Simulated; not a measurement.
# Li8I8Be, r2SCAN: a self-consistent calculation at fixed positions

Program: an electronic-structure code (development build), plane waves with its own PAW datasets. The cell is a crystal's, with a point defect. It was generated, and needn't be a real material.

## Input

Lengths are in Å, energies in eV and positions fractional. Keys for the starting density, mixing and convergence are left out.

```yaml
crystal:
  lattice:
    - [-0.001382, 5.961488, 5.961393]
    - [5.962218, -0.000849, 5.96086]
    - [5.964446, 0.000313, -5.963088]
  atoms:
    - { symbol: Li, position: [0.011125, 0.000446, 0.979836] }
    - { symbol: Li, position: [0.007863, 0.483502, 0.994805] }
    - { symbol: Li, position: [0.472576, 0.016072, 0.978601] }
    - { symbol: Li, position: [0.017129, 0.998969, 0.496291] }
    - { symbol: Li, position: [0.495475, 0.495977, 0.983929] }
    - { symbol: Li, position: [0.96953, 0.503232, 0.489823] }
    - { symbol: Li, position: [0.536398, 0.982819, 0.515852] }
    - { symbol: Li, position: [0.516727, 0.503689, 0.501603] }
    - { symbol: I, position: [0.48408, 0.237891, 0.245635] }
    - { symbol: I, position: [0.492523, 0.754035, 0.222934] }
    - { symbol: I, position: [0.013893, 0.238164, 0.265095] }
    - { symbol: I, position: [0.461789, 0.239829, 0.733061] }
    - { symbol: I, position: [0.998869, 0.759244, 0.244995] }
    - { symbol: I, position: [0.488611, 0.743369, 0.763054] }
    - { symbol: I, position: [0.998831, 0.238305, 0.732301] }
    - { symbol: I, position: [0.985265, 0.748566, 0.732172] }
    - { symbol: Be, position: [0.711435, 0.115174, 0.607901] }
kpoints:
  mp_grid: { grid: [3, 3, 3], shift: [0.0, 0.0, 0.0] }
magnetization:
  spin_polarized: false
scf:
  occupations: { method: fermi_dirac }
  lower_state_search: "off"
hamiltonian:
  pseudopotentials: { kind: paw }
  xc: r2scan
basis:
  ecutwfc: 500
```

## Result

- Free energy: -61973.9793 eV per cell, -3645.5282 eV per atom (its zero depends on the PAW datasets)
- Energy extrapolated to zero smearing: -61973.9261 eV per cell
- Valence electrons: 162
- k-points at the start of the run: 14
- Spin: not polarised

Electrons near each atom are the smooth valence density's integral over a sphere (radii in Å: Li 1.40, I 1.40, Be 1.31). The spheres may overlap, only waves up to 11 Å⁻¹ are summed, and the values aren't ionic charges.

| Atom | Electrons |
|---|---|
| Li 1 | 2.49 |
| Li 2 | 2.41 |
| Li 3 | 2.58 |
| Li 4 | 2.55 |
| Li 5 | 2.46 |
| Li 6 | 2.52 |
| Li 7 | 2.74 |
| Li 8 | 2.43 |
| I 9 | 15.16 |
| I 10 | 15.17 |
| I 11 | 15.17 |
| I 12 | 15.15 |
| I 13 | 15.15 |
| I 14 | 15.18 |
| I 15 | 15.17 |
| I 16 | 15.16 |
| Be 17 | 1.86 |

Long-wave Fourier components of the smooth valence density, as its integral over the cell times exp(-iG·r), in electrons:

| h k l | d, Å | Re | Im |
|---|---|---|---|
| 0 0 1 | 6.886 | -3.00 | 2.01 |
| 1 0 -1 | 6.886 | -5.54 | -2.10 |
| 0 1 0 | 6.885 | 6.09 | -1.15 |
| 1 1 0 | 6.883 | -4.18 | -0.53 |
| 0 1 1 | 5.963 | -0.55 | 5.64 |
| 1 0 0 | 5.962 | 0.14 | -4.78 |
| 1 1 -1 | 5.962 | 0.29 | -2.73 |
| 1 0 -2 | 4.217 | -1.77 | 3.68 |
| 1 -1 -1 | 4.216 | 1.03 | 0.98 |
| 0 1 -1 | 4.216 | -1.30 | 6.38 |
| 1 1 1 | 4.216 | 0.06 | -3.83 |
| 1 2 0 | 4.215 | -0.10 | 7.93 |
| 2 1 -1 | 4.215 | 1.36 | 6.15 |
| 1 -1 -2 | 3.596 | -2.16 | -0.72 |

This state isn't known to be the ground state.
